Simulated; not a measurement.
# Ta4Te4Se4Ga, PBE: a self-consistent calculation at fixed positions

Program: an electronic-structure code (development build), plane waves with its own PAW datasets. The cell is strained, with displaced atoms. It was generated, and needn't be a real material.

## Input

Lengths are in Å, energies in eV and positions fractional. Keys for the starting density, mixing and convergence are left out.

```yaml
crystal:
  lattice:
    - [0.00992, 5.42128, 5.349839]
    - [5.400707, -0.091262, 5.45102]
    - [5.32593, 5.447685, -0.016485]
  atoms:
    - { symbol: Ta, position: [0.61204, 0.581601, 0.58399] }
    - { symbol: Ta, position: [0.187555, 0.599427, 0.617907] }
    - { symbol: Ta, position: [0.5901, 0.575124, 0.212732] }
    - { symbol: Ta, position: [0.605732, 0.193245, 0.607627] }
    - { symbol: Te, position: [0.845082, 0.848435, 0.852976] }
    - { symbol: Te, position: [0.449756, 0.878411, 0.827836] }
    - { symbol: Te, position: [0.845396, 0.847981, 0.443816] }
    - { symbol: Te, position: [0.897285, 0.391988, 0.842593] }
    - { symbol: Se, position: [0.345538, 0.386428, 0.377602] }
    - { symbol: Se, position: [0.881586, 0.370441, 0.348493] }
    - { symbol: Se, position: [0.348032, 0.387506, 0.908155] }
    - { symbol: Se, position: [0.345895, 0.88972, 0.386161] }
    - { symbol: Ga, position: [0.999545, 0.026753, 0.996958] }
kpoints:
  mp_grid: { grid: [3, 3, 3], shift: [0.0, 0.5, 0.5] }
magnetization:
  spin_polarized: false
scf:
  occupations: { method: fermi_dirac }
  lower_state_search: "off"
hamiltonian:
  pseudopotentials: { kind: paw }
  xc: pbe
basis:
  ecutwfc: 420
```

## Result

- Free energy: -93312.5954 eV per cell, -7177.8920 eV per atom (its zero depends on the PAW datasets)
- Energy extrapolated to zero smearing: -93312.4971 eV per cell
- Valence electrons: 193
- k-points at the start of the run: 14
- Spin: not polarised

Electrons near each atom are the smooth valence density's integral over a sphere (radii in Å: Ta 1.40, Te 1.40, Se 1.40, Ga 1.40). The spheres may overlap, only waves up to 11 Å⁻¹ are summed, and the values aren't ionic charges.

| Atom | Electrons |
|---|---|
| Ta 1 | 11.33 |
| Ta 2 | 11.45 |
| Ta 3 | 11.36 |
| Ta 4 | 11.37 |
| Te 5 | 14.30 |
| Te 6 | 14.29 |
| Te 7 | 14.27 |
| Te 8 | 14.36 |
| Se 9 | 15.29 |
| Se 10 | 15.42 |
| Se 11 | 15.14 |
| Se 12 | 15.14 |
| Ga 13 | 12.06 |

Long-wave Fourier components of the smooth valence density, as its integral over the cell times exp(-iG·r), in electrons:

| h k l | d, Å | Re | Im |
|---|---|---|---|
| 0 1 0 | 6.355 | -18.2 | 7.90 |
| 0 0 1 | 6.239 | -19.8 | 15.9 |
| 1 1 1 | 6.216 | -19.5 | -18.1 |
| 1 0 0 | 6.199 | -10.7 | 10.5 |
| 1 0 1 | 5.479 | 10.7 | -0.41 |
| 1 1 0 | 5.407 | 5.05 | -0.32 |
| 0 1 1 | 5.358 | 6.76 | -0.98 |
| 0 1 -1 | 3.891 | 16.1 | -12.8 |
| 1 -1 0 | 3.853 | 13.1 | 8.71 |
| 1 2 1 | 3.836 | 15.7 | -8.65 |
| 1 1 2 | 3.808 | 17.7 | 2.96 |
| 2 1 1 | 3.808 | 18.0 | -3.90 |
| 1 0 -1 | 3.777 | 18.0 | -2.18 |
| 1 -1 1 | 3.329 | 12.0 | -1.28 |

This state isn't known to be the ground state.
